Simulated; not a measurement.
# PCo2B2, a composed functional: a self-consistent calculation at fixed positions

Program: an electronic-structure code (development build), plane waves with its own PAW datasets. The cell is a known structure type with other elements put in, at an estimated volume. It was generated, and needn't be a real material.

## Input

Lengths are in Å, energies in eV and positions fractional. Keys for the starting density, mixing and convergence are left out.

```yaml
crystal:
  lattice:
    - [0.0, 3.36383, 0.0]
    - [3.36383, 0.0, 0.0]
    - [1.681915, 1.681915, -4.651032]
  atoms:
    - { symbol: P, position: [0.0, 0.0, 0.0] }
    - { symbol: Co, position: [0.75, 0.25, 0.5] }
    - { symbol: Co, position: [0.25, 0.75, 0.5] }
    - { symbol: B, position: [0.375, 0.375, 0.25] }
    - { symbol: B, position: [0.625, 0.625, 0.75] }
kpoints:
  mp_grid: { grid: [4, 4, 2], shift: [0, 0, 0] }
magnetization:
  spin_polarized: false
scf:
  occupations: { method: fermi_dirac }
hamiltonian:
  pseudopotentials: { kind: paw }
  xc:
    exchange: pbe
    correlation: pbe
    exx: { coeff: 0.142, omega: 0.207 }
basis:
  ecutwfc: 420
```

## Result

The hybrid ran on the mesh above. Its free energy and density were then corrected to a 6×6×4 mesh, by adding the change that a PBE run showed between the two meshes.

- Free energy: -11314.3516 eV per cell, -2262.8703 eV per atom (its zero depends on the PAW datasets)
- Valence electrons: 45
- k-points at the start of the run: 14
- Spin: not polarised

Electrons near each atom are the smooth valence density's integral over a sphere (radii in Å: P 1.39, Co 1.39, B 1.15). The spheres may overlap, only waves up to 11 Å⁻¹ are summed, and the values aren't ionic charges.

| Atom | Electrons |
|---|---|
| P 1 | 4.04 |
| Co 2 | 17.53 |
| Co 3 | 17.53 |
| B 4 | 2.86 |
| B 5 | 2.86 |

Long-wave Fourier components of the smooth valence density, as its integral over the cell times exp(-iG·r), in electrons:

| h k l | d, Å | Re | Im |
|---|---|---|---|
| 0 0 1 | 4.651 | -26.6 | 0.00 |
| 0 1 0 | 3.163 | -0.17 | 0.00 |
| 0 1 1 | 3.163 | -0.17 | 0.00 |
| 1 0 0 | 3.163 | -0.17 | 0.00 |
| 1 0 1 | 3.163 | -0.17 | 0.00 |
| 1 1 1 | 2.379 | -19.6 | 0.00 |
| 1 -1 0 | 2.379 | -19.5 | 0.00 |
| 0 0 2 | 2.325 | 20.8 | 0.00 |
| 0 1 2 | 2.280 | 1.80 | 0.00 |
| 0 1 -1 | 2.280 | 1.80 | 0.00 |
| 1 0 2 | 2.280 | 1.80 | 0.00 |
| 1 0 -1 | 2.280 | 1.80 | 0.00 |
| 1 1 0 | 2.118 | 20.4 | 0.00 |
| 1 1 2 | 2.118 | 20.4 | 0.00 |

This state isn't known to be the ground state.
